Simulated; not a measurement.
# PrFe2Mn2, PBE: a self-consistent calculation at fixed positions

Program: an electronic-structure code (development build), plane waves with its own PAW datasets. The cell is a known structure type with other elements put in, then strained and with its atoms displaced. It was generated, and needn't be a real material.

## Input

Lengths are in Å, energies in eV and positions fractional. Keys for the starting density, mixing and convergence are left out.

```yaml
crystal:
  lattice:
    - [0.000631, 3.879588, -0.00329]
    - [3.989976, 0.000631, 0.019213]
    - [1.97135, 1.944212, -4.844114]
  atoms:
    - { symbol: Pr, position: [0.014014, 0.024574, 0.985566] }
    - { symbol: Fe, position: [0.382769, 0.366668, 0.275651] }
    - { symbol: Fe, position: [0.638816, 0.619308, 0.73742] }
    - { symbol: Mn, position: [0.744808, 0.239971, 0.519793] }
    - { symbol: Mn, position: [0.204598, 0.765262, 0.49475] }
kpoints:
  mp_grid: { grid: [5, 5, 4], shift: [0.5, 0.0, 0.0] }
magnetization:
  spin_polarized: false
scf:
  occupations: { method: fermi_dirac }
  lower_state_search: "off"
hamiltonian:
  pseudopotentials: { kind: paw }
  xc: pbe
basis:
  ecutwfc: 420
```

## Result

- Free energy: -23691.9532 eV per cell, -4738.3906 eV per atom (its zero depends on the PAW datasets)
- Energy extrapolated to zero smearing: -23691.6882 eV per cell
- Valence electrons: 75
- k-points at the start of the run: 51
- Spin: not polarised

Electrons near each atom are the smooth valence density's integral over a sphere (radii in Å: Pr 1.40, Fe 1.40, Mn 1.40). The spheres may overlap, only waves up to 11 Å⁻¹ are summed, and the values aren't ionic charges.

| Atom | Electrons |
|---|---|
| Pr 1 | 10.51 |
| Fe 2 | 16.16 |
| Fe 3 | 16.33 |
| Mn 4 | 15.09 |
| Mn 5 | 15.14 |

Long-wave Fourier components of the smooth valence density, as its integral over the cell times exp(-iG·r), in electrons:

| h k l | d, Å | Re | Im |
|---|---|---|---|
| 0 0 1 | 4.852 | -19.9 | 2.15 |
| 0 1 0 | 3.703 | -8.80 | -1.95 |
| 0 1 1 | 3.678 | -8.65 | -0.51 |
| 1 0 1 | 3.604 | -13.4 | 1.23 |
| 1 0 0 | 3.600 | -7.52 | 1.04 |
| 1 1 1 | 2.782 | 7.04 | -4.09 |
| 1 -1 0 | 2.781 | 7.56 | -5.56 |
| 0 1 -1 | 2.525 | 17.3 | 0.28 |
| 0 1 2 | 2.501 | 19.9 | -0.39 |
| 1 0 2 | 2.486 | 26.0 | -1.83 |
| 1 0 -1 | 2.482 | 19.2 | -1.31 |
| 0 0 2 | 2.426 | 2.12 | 0.65 |
| 1 -1 1 | 2.421 | 18.5 | 3.13 |
| 1 1 0 | 2.419 | 20.7 | 1.62 |

This state isn't known to be the ground state.
